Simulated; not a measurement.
# Zn2W2O12Sr4, r2SCAN: a self-consistent calculation at fixed positions

Program: an electronic-structure code (development build), plane waves with its own PAW datasets. The cell is strained, with displaced atoms. It was generated, and needn't be a real material.

## Input

Lengths are in Å, energies in eV and positions fractional. Keys for the starting density, mixing and convergence are left out.

```yaml
crystal:
  lattice:
    - [-4.126406, -0.168888, 3.908772]
    - [4.146258, 0.090399, 3.928623]
    - [0.259287, 7.842013, -0.078489]
  atoms:
    - { symbol: Zn, position: [0.997528, 0.014895, 0.498436] }
    - { symbol: Zn, position: [0.491202, 0.491361, 0.992456] }
    - { symbol: W, position: [0.989609, 0.99229, 0.995684] }
    - { symbol: W, position: [0.496523, 0.492574, 0.498141] }
    - { symbol: O, position: [0.214946, 0.772274, 0.503056] }
    - { symbol: O, position: [0.718224, 0.268357, 0.003866] }
    - { symbol: O, position: [0.996703, 0.01666, 0.274623] }
    - { symbol: O, position: [0.502138, 0.495632, 0.777066] }
    - { symbol: O, position: [0.271644, 0.727294, 0.999609] }
    - { symbol: O, position: [0.768801, 0.226731, 0.508468] }
    - { symbol: O, position: [0.996329, 0.005354, 0.733335] }
    - { symbol: O, position: [0.498883, 0.49317, 0.227161] }
    - { symbol: O, position: [0.26917, 0.265689, 0.990017] }
    - { symbol: O, position: [0.778202, 0.779453, 0.497539] }
    - { symbol: O, position: [0.242908, 0.214603, 0.494725] }
    - { symbol: O, position: [0.733347, 0.738804, 0.001964] }
    - { symbol: Sr, position: [0.009632, 0.50257, 0.246247] }
    - { symbol: Sr, position: [0.506774, 0.999234, 0.749771] }
    - { symbol: Sr, position: [0.02281, 0.494891, 0.750634] }
    - { symbol: Sr, position: [0.494669, 0.996012, 0.254819] }
kpoints:
  mp_grid: { grid: [3, 3, 3], shift: [0.5, 0.5, 0.0] }
magnetization:
  spin_polarized: false
scf:
  occupations: { method: fermi_dirac }
  lower_state_search: "off"
hamiltonian:
  pseudopotentials: { kind: paw }
  xc: r2scan
basis:
  ecutwfc: 500
```

## Result

- Free energy: -48496.9931 eV per cell, -2424.8497 eV per atom (its zero depends on the PAW datasets)
- Energy extrapolated to zero smearing: -48496.9670 eV per cell
- Valence electrons: 164
- k-points at the start of the run: 14
- Spin: not polarised

Electrons near each atom are the smooth valence density's integral over a sphere (radii in Å: Zn 1.40, W 1.40, O 0.95, Sr 1.40). The spheres may overlap, only waves up to 11 Å⁻¹ are summed, and the values aren't ionic charges.

| Atom | Electrons |
|---|---|
| Zn 1 | 14.11 |
| Zn 2 | 14.01 |
| W 3 | 12.16 |
| W 4 | 12.00 |
| O 5 | 5.64 |
| O 6 | 5.66 |
| O 7 | 5.72 |
| O 8 | 5.76 |
| O 9 | 5.67 |
| O 10 | 5.68 |
| O 11 | 5.71 |
| O 12 | 5.68 |
| O 13 | 5.75 |
| O 14 | 5.68 |
| O 15 | 5.75 |
| O 16 | 5.71 |
| Sr 17 | 7.99 |
| Sr 18 | 8.00 |
| Sr 19 | 8.02 |
| Sr 20 | 8.00 |

Long-wave Fourier components of the smooth valence density, as its integral over the cell times exp(-iG·r), in electrons:

| h k l | d, Å | Re | Im |
|---|---|---|---|
| 0 0 1 | 7.829 | 0.27 | 0.92 |
| 0 1 0 | 5.702 | 1.44 | -2.59 |
| 1 0 0 | 5.668 | -0.12 | -1.18 |
| 1 0 -1 | 4.725 | -8.68 | 0.22 |
| 0 1 1 | 4.676 | -8.93 | 1.07 |
| 0 1 -1 | 4.545 | -9.71 | 1.38 |
| 1 0 1 | 4.468 | -8.47 | -0.20 |
| 1 -1 0 | 4.130 | 34.6 | 1.69 |
| 1 1 0 | 3.918 | 34.0 | 4.53 |
| 0 0 2 | 3.914 | 34.2 | 2.70 |
| 1 -1 -1 | 3.754 | 1.15 | 0.06 |
| 1 -1 1 | 3.559 | -0.43 | 0.74 |
| 1 1 -1 | 3.533 | 1.03 | 1.15 |
| 1 1 1 | 3.476 | -1.11 | 2.60 |

This state isn't known to be the ground state.
